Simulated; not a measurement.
# Nb2H4, PBE: a self-consistent calculation at fixed positions

Program: an electronic-structure code (development build), plane waves with its own PAW datasets. The cell is strained, with displaced atoms. It was generated, and needn't be a real material.

## Input

Lengths are in Å, energies in eV and positions fractional. Keys for the starting density, mixing and convergence are left out.

```yaml
crystal:
  lattice:
    - [-2.295052, 0.02222, 2.304356]
    - [2.275599, -0.002206, 2.284903]
    - [-0.024427, 4.568222, 0.020014]
  atoms:
    - { symbol: Nb, position: [0.98285, 0.992979, 0.992916] }
    - { symbol: Nb, position: [0.544087, 0.53755, 0.548585] }
    - { symbol: H, position: [0.986603, 0.514516, 0.244841] }
    - { symbol: H, position: [0.524326, 0.941318, 0.764206] }
    - { symbol: H, position: [0.035685, 0.499592, 0.768942] }
    - { symbol: H, position: [0.505986, 0.951354, 0.251386] }
kpoints:
  mp_grid: { grid: [6, 6, 4], shift: [0.0, 0.0, 0.5] }
magnetization:
  spin_polarized: false
scf:
  occupations: { method: methfessel_paxton, width: 0.018 }
  lower_state_search: "off"
hamiltonian:
  pseudopotentials: { kind: paw }
  xc: pbe
basis:
  ecutwfc: 420
```

## Result

- Free energy: -9168.6575 eV per cell, -1528.1096 eV per atom (its zero depends on the PAW datasets)
- Energy extrapolated to zero smearing: -9168.6575 eV per cell
- Valence electrons: 30
- k-points at the start of the run: 72
- Spin: not polarised

Electrons near each atom are the smooth valence density's integral over a sphere (radii in Å: Nb 1.40, H 0.66). The spheres may overlap, only waves up to 11 Å⁻¹ are summed, and the values aren't ionic charges.

| Atom | Electrons |
|---|---|
| Nb 1 | 11.58 |
| Nb 2 | 11.62 |
| H 3 | 0.72 |
| H 4 | 0.85 |
| H 5 | 0.79 |
| H 6 | 0.72 |

Long-wave Fourier components of the smooth valence density, as its integral over the cell times exp(-iG·r), in electrons:

| h k l | d, Å | Re | Im |
|---|---|---|---|
| 0 0 1 | 4.568 | 0.63 | 3.36 |
| 1 0 0 | 3.252 | 0.22 | 2.92 |
| 0 1 0 | 3.225 | 0.13 | 2.64 |
| 1 0 1 | 2.667 | 10.8 | -2.36 |
| 0 1 -1 | 2.636 | 11.5 | 0.42 |
| 0 1 1 | 2.633 | 10.6 | -2.46 |
| 1 0 -1 | 2.632 | 11.4 | 0.55 |
| 1 1 0 | 2.295 | 6.71 | -1.76 |
| 1 -1 0 | 2.285 | 7.41 | 0.60 |
| 0 0 2 | 2.284 | 6.41 | -2.10 |
| 1 1 1 | 2.058 | 0.92 | 3.62 |
| 1 -1 1 | 2.053 | -0.17 | 1.80 |
| 1 1 -1 | 2.043 | 0.06 | 1.25 |
| 1 -1 -1 | 2.035 | 0.31 | -0.94 |

This state isn't known to be the ground state.
